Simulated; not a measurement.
# ReBr6K2, a composed functional: a self-consistent calculation at fixed positions

Program: an electronic-structure code (development build), plane waves with its own PAW datasets. The cell is strained, with displaced atoms. It was generated, and needn't be a real material.

## Input

Lengths are in Å, energies in eV and positions fractional. Keys for the starting density, mixing and convergence are left out.

```yaml
crystal:
  lattice:
    - [-0.029895, 5.170742, 5.069231]
    - [5.215078, -0.14993, 5.189267]
    - [5.031518, 5.107217, 0.03363]
  atoms:
    - { symbol: Re, position: [0.034007, 0.022433, 0.98853] }
    - { symbol: Br, position: [0.763328, 0.253045, 0.222319] }
    - { symbol: Br, position: [0.214972, 0.729629, 0.275781] }
    - { symbol: Br, position: [0.281634, 0.748954, 0.729815] }
    - { symbol: Br, position: [0.735954, 0.250136, 0.802143] }
    - { symbol: Br, position: [0.221983, 0.279388, 0.752375] }
    - { symbol: Br, position: [0.785338, 0.754491, 0.216594] }
    - { symbol: K, position: [0.28861, 0.246786, 0.242897] }
    - { symbol: K, position: [0.736774, 0.745116, 0.778832] }
kpoints:
  mp_grid: { grid: [3, 3, 3], shift: [0.5, 0.0, 0.5] }
magnetization:
  spin_polarized: false
scf:
  occupations: { method: fermi_dirac, width: 0.1464 }
  lower_state_search: "off"
hamiltonian:
  pseudopotentials: { kind: paw }
  xc:
    exchange: { pbe: { weight: 1.0, kappa: 0.65, mu: 0.1768 } }
    correlation: pbesol
basis:
  ecutwfc: 420
```

## Result

- Free energy: -30469.0705 eV per cell, -3385.4523 eV per atom (its zero depends on the PAW datasets)
- Energy extrapolated to zero smearing: -30468.8136 eV per cell
- Valence electrons: 75
- k-points at the start of the run: 14
- Spin: not polarised

Electrons near each atom are the smooth valence density's integral over a sphere (radii in Å: Re 1.40, Br 1.40, K 1.40). The spheres may overlap, only waves up to 11 Å⁻¹ are summed, and the values aren't ionic charges.

| Atom | Electrons |
|---|---|
| Re 1 | 13.59 |
| Br 2 | 6.18 |
| Br 3 | 6.09 |
| Br 4 | 6.03 |
| Br 5 | 6.10 |
| Br 6 | 6.23 |
| Br 7 | 6.08 |
| K 8 | 7.80 |
| K 9 | 7.79 |

Long-wave Fourier components of the smooth valence density, as the integral over the cell of the density times exp(-iG·r), in electrons:

| h k l | d, Å | Re | Im |
|---|---|---|---|
| 0 1 0 | 6.126 | 10.7 | -1.59 |
| 1 0 0 | 5.938 | 12.2 | -2.19 |
| 1 1 1 | 5.896 | 16.1 | -3.43 |
| 0 0 1 | 5.842 | 16.5 | 0.68 |
| 1 0 1 | 5.210 | 8.42 | 2.20 |
| 0 1 1 | 5.133 | 7.85 | -3.64 |
| 1 1 0 | 5.110 | 7.44 | -1.38 |
| 1 -1 0 | 3.734 | 13.2 | -0.99 |
| 0 1 -1 | 3.678 | 13.7 | -2.99 |
| 1 2 1 | 3.676 | 12.5 | -3.85 |
| 2 1 1 | 3.620 | 12.3 | -8.50 |
| 1 1 2 | 3.584 | 13.7 | -2.92 |
| 1 0 -1 | 3.569 | 12.8 | 3.07 |
| 1 -1 1 | 3.191 | 6.14 | 0.00 |

This state isn't known to be the ground state.
